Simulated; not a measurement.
# N8Zn4Ge4, a composed functional: a self-consistent calculation at fixed positions

Program: an electronic-structure code (development build), plane waves with its own PAW datasets. The cell is disordered. It was generated, and needn't be a real material.

## Input

Lengths are in Å, energies in eV and positions fractional. Keys for the starting density, mixing and convergence are left out.

```yaml
crystal:
  lattice:
    - [5.940911, -0.685335, -0.69405]
    - [0.219729, 6.460785, 0.357679]
    - [0.749917, 0.550388, 5.244656]
  atoms:
    - { symbol: "N", position: [0.146896, 0.441074, 0.843065] }
    - { symbol: "N", position: [0.490845, 0.404717, 0.842494] }
    - { symbol: "N", position: [0.60921, 0.188098, 0.090749] }
    - { symbol: "N", position: [0.395967, 0.635422, 0.002121] }
    - { symbol: Zn, position: [0.34557, 0.982943, 0.365558] }
    - { symbol: Zn, position: [0.414148, 0.573951, 0.440791] }
    - { symbol: Zn, position: [0.893803, 0.847858, 0.873935] }
    - { symbol: Zn, position: [0.824825, 0.532077, 0.624011] }
    - { symbol: Ge, position: [0.071457, 0.262578, 0.454894] }
    - { symbol: Ge, position: [0.65778, 0.144217, 0.644239] }
    - { symbol: Ge, position: [0.767069, 0.893185, 0.33294] }
    - { symbol: Ge, position: [0.266108, 0.094546, 0.875468] }
    - { symbol: "N", position: [0.144281, 0.728328, 0.180202] }
    - { symbol: "N", position: [0.691013, 0.553898, 0.110415] }
    - { symbol: "N", position: [0.920855, 0.181151, 0.988701] }
    - { symbol: "N", position: [0.217003, 0.741395, 0.715086] }
kpoints:
  mp_grid: { grid: [3, 3, 4], shift: [0.0, 0.5, 0.0] }
magnetization:
  spin_polarized: false
scf:
  occupations: { method: fermi_dirac }
  lower_state_search: "off"
hamiltonian:
  pseudopotentials: { kind: paw }
  xc: { exchange: pbe, correlation: pbe }
basis:
  ecutwfc: 420
```

## Result

- Free energy: -33500.1410 eV per cell, -2093.7588 eV per atom (its zero depends on the PAW datasets)
- Energy extrapolated to zero smearing: -33500.0188 eV per cell
- Valence electrons: 144
- k-points at the start of the run: 19
- Spin: not polarised

Electrons near each atom are the smooth valence density's integral over a sphere (radii in Å: N 1.02, Zn 1.40, Ge 1.40). The spheres may overlap, only waves up to 11 Å⁻¹ are summed, and the values aren't ionic charges.

| Atom | Electrons |
|---|---|
| N 1 | 4.38 |
| N 2 | 4.49 |
| N 3 | 4.43 |
| N 4 | 4.36 |
| Zn 5 | 11.36 |
| Zn 6 | 11.18 |
| Zn 7 | 11.34 |
| Zn 8 | 11.26 |
| Ge 9 | 12.74 |
| Ge 10 | 12.95 |
| Ge 11 | 12.81 |
| Ge 12 | 12.89 |
| N 13 | 4.42 |
| N 14 | 4.33 |
| N 15 | 4.46 |
| N 16 | 4.46 |

Long-wave Fourier components of the smooth valence density, as the integral over the cell of the density times exp(-iG·r), in electrons:

| h k l | d, Å | Re | Im |
|---|---|---|---|
| 0 1 0 | 6.363 | 11.3 | -3.13 |
| 1 0 0 | 5.995 | -0.21 | 1.57 |
| 0 0 1 | 5.254 | -11.8 | 9.89 |
| 1 -1 0 | 4.574 | 5.69 | 0.32 |
| 0 1 1 | 4.423 | 16.4 | -2.25 |
| 1 1 0 | 4.180 | -1.87 | 1.15 |
| 1 0 1 | 4.008 | 1.03 | 1.88 |
| 1 0 -1 | 3.897 | 5.03 | -10.4 |
| 0 1 -1 | 3.760 | -6.63 | 9.23 |
| 1 -1 -1 | 3.627 | -5.50 | -10.9 |
| 1 1 1 | 3.495 | 0.26 | 9.26 |
| 1 -1 1 | 3.296 | 23.9 | -17.4 |
| 0 2 0 | 3.181 | 7.08 | -14.2 |
| 1 1 -1 | 3.085 | 12.1 | 8.19 |

This state isn't known to be the ground state.
